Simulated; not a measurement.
# K2Li2S2O8, r2SCAN: a self-consistent calculation at fixed positions

Program: an electronic-structure code (development build), plane waves with its own PAW datasets. The cell is disordered. It was generated, and needn't be a real material.

## Input

Lengths are in Å, energies in eV and positions fractional. Keys for the starting density, mixing and convergence are left out.

```yaml
crystal:
  lattice:
    - [5.866328, 0.266737, -0.072232]
    - [-1.07218, 7.24046, 0.168918]
    - [-0.681131, 0.002972, 5.206782]
  atoms:
    - { symbol: K, position: [0.510163, 0.620745, 0.86814] }
    - { symbol: K, position: [0.550625, 0.0878, 0.577219] }
    - { symbol: Li, position: [0.081143, 0.1564, 0.761585] }
    - { symbol: Li, position: [0.861994, 0.441073, 0.294911] }
    - { symbol: S, position: [0.168641, 0.240389, 0.225666] }
    - { symbol: S, position: [0.809114, 0.052307, 0.122413] }
    - { symbol: O, position: [0.354455, 0.780196, 0.286192] }
    - { symbol: O, position: [0.663349, 0.717822, 0.38751] }
    - { symbol: O, position: [0.833634, 0.360484, 0.867987] }
    - { symbol: O, position: [0.407416, 0.49631, 0.35972] }
    - { symbol: O, position: [0.062985, 0.48085, 0.692104] }
    - { symbol: O, position: [0.389112, 0.99914, 0.060571] }
    - { symbol: O, position: [0.109116, 0.916515, 0.345654] }
    - { symbol: O, position: [0.981089, 0.707058, 0.521701] }
kpoints:
  mp_grid: { grid: [3, 3, 4], shift: [0.0, 0.5, 0.5] }
magnetization:
  spin_polarized: false
scf:
  occupations: { method: fermi_dirac }
  lower_state_search: "off"
hamiltonian:
  pseudopotentials: { kind: paw }
  xc: r2scan
basis:
  ecutwfc: 500
```

## Result

- Free energy: -9831.5167 eV per cell, -702.2512 eV per atom (its zero depends on the PAW datasets)
- Energy extrapolated to zero smearing: -9831.4123 eV per cell
- Valence electrons: 84
- k-points at the start of the run: 18
- Spin: not polarised

Electrons near each atom are the smooth valence density's integral over a sphere (radii in Å: K 1.40, Li 1.40, S 1.32, O 0.95). The spheres may overlap, only waves up to 11 Å⁻¹ are summed, and the values aren't ionic charges.

| Atom | Electrons |
|---|---|
| K 1 | 7.84 |
| K 2 | 7.88 |
| Li 3 | 2.49 |
| Li 4 | 2.54 |
| S 5 | 5.01 |
| S 6 | 4.98 |
| O 7 | 5.20 |
| O 8 | 5.27 |
| O 9 | 5.36 |
| O 10 | 5.28 |
| O 11 | 5.29 |
| O 12 | 5.31 |
| O 13 | 5.27 |
| O 14 | 5.23 |

Long-wave Fourier components of the smooth valence density, as the integral over the cell of the density times exp(-iG·r), in electrons:

| h k l | d, Å | Re | Im |
|---|---|---|---|
| 0 1 0 | 7.280 | -0.91 | 5.80 |
| 1 0 0 | 5.786 | -4.14 | -2.73 |
| 0 0 1 | 5.196 | -8.32 | -8.47 |
| 1 -1 0 | 4.760 | -5.53 | 3.98 |
| 1 1 0 | 4.330 | -1.21 | -10.3 |
| 0 1 1 | 4.287 | 9.94 | -18.9 |
| 0 1 -1 | 4.174 | -5.19 | 0.85 |
| 1 0 -1 | 4.163 | 4.94 | -2.20 |
| 1 -1 -1 | 3.767 | -0.45 | 15.1 |
| 0 2 0 | 3.640 | 5.99 | -6.26 |
| 1 0 1 | 3.625 | -10.7 | 4.71 |
| 1 1 -1 | 3.478 | 7.53 | -7.25 |
| 1 -1 1 | 3.299 | -2.56 | -2.18 |
| 1 -2 0 | 3.225 | -7.75 | -15.5 |

This state isn't known to be the ground state.
